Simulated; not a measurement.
# Si6Ti10, a composed functional: a self-consistent calculation at fixed positions

Program: an electronic-structure code (development build), plane waves with its own PAW datasets. The cell is disordered. It was generated, and needn't be a real material.

## Input

Lengths are in Å, energies in eV and positions fractional. Keys for the starting density, mixing and convergence are left out.

```yaml
crystal:
  lattice:
    - [5.875034, 0.812029, -0.875117]
    - [-0.422274, 6.962689, -0.195347]
    - [1.64598, 0.67255, 6.091667]
  atoms:
    - { symbol: Si, position: [0.39594, 0.063527, 0.914477] }
    - { symbol: Si, position: [0.257823, 0.171455, 0.593088] }
    - { symbol: Ti, position: [0.909995, 0.43124, 0.890918] }
    - { symbol: Ti, position: [0.013484, 0.116058, 0.150699] }
    - { symbol: Ti, position: [0.424536, 0.728901, 0.733952] }
    - { symbol: Ti, position: [0.64544, 0.790531, 0.062789] }
    - { symbol: Ti, position: [0.849171, 0.248335, 0.540187] }
    - { symbol: Ti, position: [0.555684, 0.112367, 0.295146] }
    - { symbol: Ti, position: [0.177386, 0.517032, 0.519614] }
    - { symbol: Ti, position: [0.187914, 0.744037, 0.15123] }
    - { symbol: Si, position: [0.280789, 0.416054, 0.033512] }
    - { symbol: Si, position: [0.570258, 0.459123, 0.198422] }
    - { symbol: Si, position: [0.914873, 0.497507, 0.257543] }
    - { symbol: Si, position: [0.482471, 0.338054, 0.739819] }
    - { symbol: Ti, position: [0.010578, 0.92193, 0.750523] }
    - { symbol: Ti, position: [0.794243, 0.788136, 0.447004] }
kpoints:
  mp_grid: { grid: [3, 3, 3], shift: [0.5, 0.5, 0.5] }
magnetization:
  spin_polarized: false
scf:
  occupations: { method: fermi_dirac }
  lower_state_search: "off"
hamiltonian:
  pseudopotentials: { kind: paw }
  xc: { exchange: { b88: 0.38, slater: 0.62 }, correlation: pbesol }
basis:
  ecutwfc: 420
```

## Result

- Free energy: -28283.6779 eV per cell, -1767.7299 eV per atom (its zero depends on the PAW datasets)
- Energy extrapolated to zero smearing: -28283.3452 eV per cell
- Valence electrons: 144
- k-points at the start of the run: 14
- Spin: not polarised

Electrons near each atom are the smooth valence density's integral over a sphere (radii in Å: Si 1.40, Ti 1.40). The spheres may overlap, only waves up to 11 Å⁻¹ are summed, and the values aren't ionic charges.

| Atom | Electrons |
|---|---|
| Si 1 | 3.77 |
| Si 2 | 3.92 |
| Ti 3 | 11.08 |
| Ti 4 | 10.98 |
| Ti 5 | 10.96 |
| Ti 6 | 11.11 |
| Ti 7 | 11.24 |
| Ti 8 | 11.06 |
| Ti 9 | 11.18 |
| Ti 10 | 11.13 |
| Si 11 | 4.02 |
| Si 12 | 3.88 |
| Si 13 | 4.17 |
| Si 14 | 4.10 |
| Ti 15 | 10.93 |
| Ti 16 | 11.00 |

Long-wave Fourier components of the smooth valence density, as its integral over the cell times exp(-iG·r), in electrons:

| h k l | d, Å | Re | Im |
|---|---|---|---|
| 0 1 0 | 6.946 | 2.54 | 9.90 |
| 0 0 1 | 6.284 | -0.77 | -3.42 |
| 1 0 0 | 5.930 | 15.6 | 5.41 |
| 0 1 1 | 4.789 | 0.18 | -0.60 |
| 1 1 0 | 4.681 | 2.97 | -1.02 |
| 1 0 1 | 4.607 | 3.33 | -0.04 |
| 0 1 -1 | 4.541 | 6.11 | 15.3 |
| 1 -1 0 | 4.356 | -8.58 | 16.3 |
| 1 0 -1 | 4.068 | -7.94 | -7.79 |
| 1 1 1 | 4.021 | 12.7 | -8.86 |
| 1 -1 1 | 3.681 | 0.38 | -2.35 |
| 1 1 -1 | 3.534 | -10.4 | -24.7 |
| 1 -1 -1 | 3.488 | 5.20 | -6.35 |
| 0 2 0 | 3.473 | -15.3 | 1.10 |

This state isn't known to be the ground state.
